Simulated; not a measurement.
# SiS, a composed functional: a self-consistent calculation at fixed positions

Program: an electronic-structure code (development build), plane waves with its own PAW datasets. The cell is a known structure type with other elements put in, at an estimated volume. It was generated, and needn't be a real material.

## Input

Lengths are in Å, energies in eV and positions fractional. Keys for the starting density, mixing and convergence are left out.

```yaml
crystal:
  lattice:
    - [0.0, 2.663882, 2.663882]
    - [2.663882, 0.0, 2.663882]
    - [2.663882, 2.663882, 0.0]
  atoms:
    - { symbol: Si, position: [0.0, 0.0, 0.0] }
    - { symbol: S, position: [0.5, 0.5, 0.5] }
kpoints:
  mp_grid: { grid: [6, 6, 6], shift: [0.0, 0.0, 0.0] }
magnetization:
  spin_polarized: false
scf:
  occupations: { method: fermi_dirac }
  lower_state_search: "off"
hamiltonian:
  pseudopotentials: { kind: paw }
  xc: { exchange: { pbe: 0.64, b88: 0.36 }, correlation: pbesol }
basis:
  ecutwfc: 420
```

## Result

- Free energy: -1544.9234 eV per cell, -772.4617 eV per atom (its zero depends on the PAW datasets)
- Energy extrapolated to zero smearing: -1544.9215 eV per cell
- Valence electrons: 10
- k-points at the start of the run: 16
- Spin: not polarised

Electrons near each atom are the smooth valence density's integral over a sphere (radii in Å: Si 1.40, S 1.32). The spheres may overlap, only waves up to 11 Å⁻¹ are summed, and the values aren't ionic charges.

| Atom | Electrons |
|---|---|
| Si 1 | 2.88 |
| S 2 | 5.28 |

Long-wave Fourier components of the smooth valence density, as the integral over the cell of the density times exp(-iG·r), in electrons:

| h k l | d, Å | Re | Im |
|---|---|---|---|
| 0 0 1 | 3.076 | -1.66 | 0.00 |
| 0 1 0 | 3.076 | -1.66 | 0.00 |
| 1 0 0 | 3.076 | -1.66 | 0.00 |
| 1 1 1 | 3.076 | -1.66 | 0.00 |
| 0 1 1 | 2.664 | 2.73 | 0.00 |
| 1 0 1 | 2.664 | 2.73 | 0.00 |
| 1 1 0 | 2.664 | 2.73 | 0.00 |
| 0 1 -1 | 1.884 | 0.54 | 0.00 |
| 1 0 -1 | 1.884 | 0.54 | 0.00 |
| 1 1 2 | 1.884 | 0.54 | 0.00 |
| 1 2 1 | 1.884 | 0.54 | 0.00 |
| 1 -1 0 | 1.884 | 0.54 | 0.00 |
| 2 1 1 | 1.884 | 0.54 | 0.00 |
| 0 1 2 | 1.606 | -0.23 | 0.00 |

This state isn't known to be the ground state.
